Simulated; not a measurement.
# Ba3Yb4O9, PBE: a self-consistent calculation at fixed positions

Program: an electronic-structure code (development build), plane waves with its own PAW datasets. The cell matches entry 2002333 of the Crystallography Open Database, at 1.015 times its volume per atom.

## Input

Lengths are in Å, energies in eV and positions fractional. Keys for the starting density, mixing and convergence are left out.

```yaml
crystal:
  lattice:
    - [6.071208, 0.0, 0.0]
    - [-3.035604, 5.257825, 0.0]
    - [0.0, -3.505213, 8.326387]
  atoms:
    - { symbol: Ba, position: [0.0, 0.0, 0.0] }
    - { symbol: Ba, position: [0.1691, 0.3382, 0.5073] }
    - { symbol: Ba, position: [0.5853, 0.1706, 0.7559] }
    - { symbol: Yb, position: [0.4404, 0.8808, 0.3212] }
    - { symbol: Yb, position: [0.876, 0.752, 0.628] }
    - { symbol: Yb, position: [0.7443, 0.4886, 0.2329] }
    - { symbol: Yb, position: [0.3154, 0.6308, 0.9462] }
    - { symbol: O, position: [0.179, 0.214, 0.783] }
    - { symbol: O, position: [0.569, 0.748, 0.783] }
    - { symbol: O, position: [0.035, 0.604, 0.783] }
    - { symbol: O, position: [0.119, 0.739, 0.45] }
    - { symbol: O, position: [0.711, 0.83, 0.45] }
    - { symbol: O, position: [0.62, 0.331, 0.45] }
    - { symbol: O, position: [0.078, 0.494, 0.126] }
    - { symbol: O, position: [0.632, 0.71, 0.126] }
    - { symbol: O, position: [0.416, 0.048, 0.126] }
kpoints:
  mp_grid: { grid: [4, 4, 2], shift: [0.0, 0.0, 0.0] }
magnetization:
  spin_polarized: false
scf:
  occupations: { method: fermi_dirac }
  lower_state_search: "off"
hamiltonian:
  pseudopotentials: { kind: paw }
  xc: pbe
basis:
  ecutwfc: 420
```

## Result

- Free energy: -78157.1636 eV per cell, -4884.8227 eV per atom (its zero depends on the PAW datasets)
- Energy extrapolated to zero smearing: -78156.6768 eV per cell
- Valence electrons: 180
- k-points at the start of the run: 20
- Spin: not polarised

Electrons near each atom are the smooth valence density's integral over a sphere (radii in Å: Ba 1.40, Yb 1.40, O 0.95). The spheres may overlap, only waves up to 11 Å⁻¹ are summed, and the values aren't ionic charges.

| Atom | Electrons |
|---|---|
| Ba 1 | 7.51 |
| Ba 2 | 7.38 |
| Ba 3 | 7.41 |
| Yb 4 | 22.22 |
| Yb 5 | 22.30 |
| Yb 6 | 22.12 |
| Yb 7 | 22.37 |
| O 8 | 5.67 |
| O 9 | 5.67 |
| O 10 | 5.67 |
| O 11 | 5.66 |
| O 12 | 5.66 |
| O 13 | 5.66 |
| O 14 | 5.66 |
| O 15 | 5.66 |
| O 16 | 5.66 |

Long-wave Fourier components of the smooth valence density, as its integral over the cell times exp(-iG·r), in electrons:

| h k l | d, Å | Re | Im |
|---|---|---|---|
| 0 0 1 | 8.326 | -2.09 | -10.8 |
| 0 1 -1 | 5.145 | -11.4 | -6.39 |
| 1 0 0 | 5.145 | -11.4 | 6.39 |
| 1 -1 0 | 5.145 | -11.4 | -6.39 |
| 0 1 0 | 4.846 | -18.0 | 49.0 |
| 1 0 -1 | 4.846 | -18.0 | -49.0 |
| 1 -1 1 | 4.846 | -18.0 | 49.0 |
| 0 0 2 | 4.163 | -12.8 | 3.38 |
| 0 1 -2 | 4.022 | 3.64 | -2.41 |
| 1 0 1 | 4.022 | 3.64 | 2.41 |
| 1 -1 -1 | 4.022 | 3.64 | -2.41 |
| 0 1 1 | 3.622 | -16.1 | -1.12 |
| 1 0 -2 | 3.622 | -16.1 | 1.12 |
| 1 -1 2 | 3.622 | -16.1 | -1.12 |

This state isn't known to be the ground state.
